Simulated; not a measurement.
# Zr, PBE: a self-consistent calculation at fixed positions

Program: an electronic-structure code (development build), plane waves with its own PAW datasets. The system is an isolated atom, molecule or cluster in a periodic box.

## Input

Lengths are in Å, energies in eV and positions fractional. Keys for the starting density, mixing and convergence are left out.

```yaml
crystal:
  lattice:
    - [5.497706, 0.0, 0.0]
    - [0.0, 8.257432, 0.0]
    - [0.0, 0.0, 6.03466]
  atoms:
    - { symbol: Zr, position: [0.624502, 0.863075, 0.070084] }
kpoints:
  mp_grid: { grid: [1, 1, 1], shift: [0.0, 0.0, 0.0] }
magnetization:
  spin_polarized: false
scf:
  occupations: { method: fermi_dirac }
  lower_state_search: "off"
hamiltonian:
  pseudopotentials: { kind: paw }
  xc: pbe
basis:
  ecutwfc: 420
```

## Result

- Free energy: -4178.2612 eV per cell, -4178.2612 eV per atom (its zero depends on the PAW datasets)
- Energy extrapolated to zero smearing: -4178.0801 eV per cell
- Valence electrons: 12
- k-points at the start of the run: 1
- Spin: not polarised

Electrons near each atom are the smooth valence density's integral over a sphere (radii in Å: Zr 1.40). The spheres may overlap, only waves up to 11 Å⁻¹ are summed, and the values aren't ionic charges.

| Atom | Electrons |
|---|---|
| Zr 1 | 9.60 |

Long-wave Fourier components of the smooth valence density, as its integral over the cell times exp(-iG·r), in electrons:

| h k l | d, Å | Re | Im |
|---|---|---|---|
| 0 1 0 | 8.257 | 6.90 | 8.02 |
| 0 0 1 | 6.035 | 8.52 | -4.02 |
| 1 0 0 | 5.498 | -6.36 | 6.32 |
| 0 1 1 | 4.872 | 7.81 | 3.49 |
| 0 1 -1 | 4.872 | 2.28 | 8.23 |
| 1 1 0 | 4.576 | -8.14 | -0.64 |
| 1 -1 0 | 4.576 | 0.59 | 8.15 |
| 0 2 0 | 4.129 | -1.18 | 7.82 |
| 1 0 1 | 4.064 | -2.56 | 7.06 |
| 1 0 -1 | 4.064 | -7.07 | 2.52 |
| 1 1 1 | 3.646 | -6.48 | 2.46 |
| 1 1 -1 | 3.646 | -6.02 | -3.43 |
| 1 -1 1 | 3.646 | 3.40 | 6.04 |
| 1 -1 -1 | 3.646 | -2.50 | 6.46 |

This state isn't known to be the ground state.
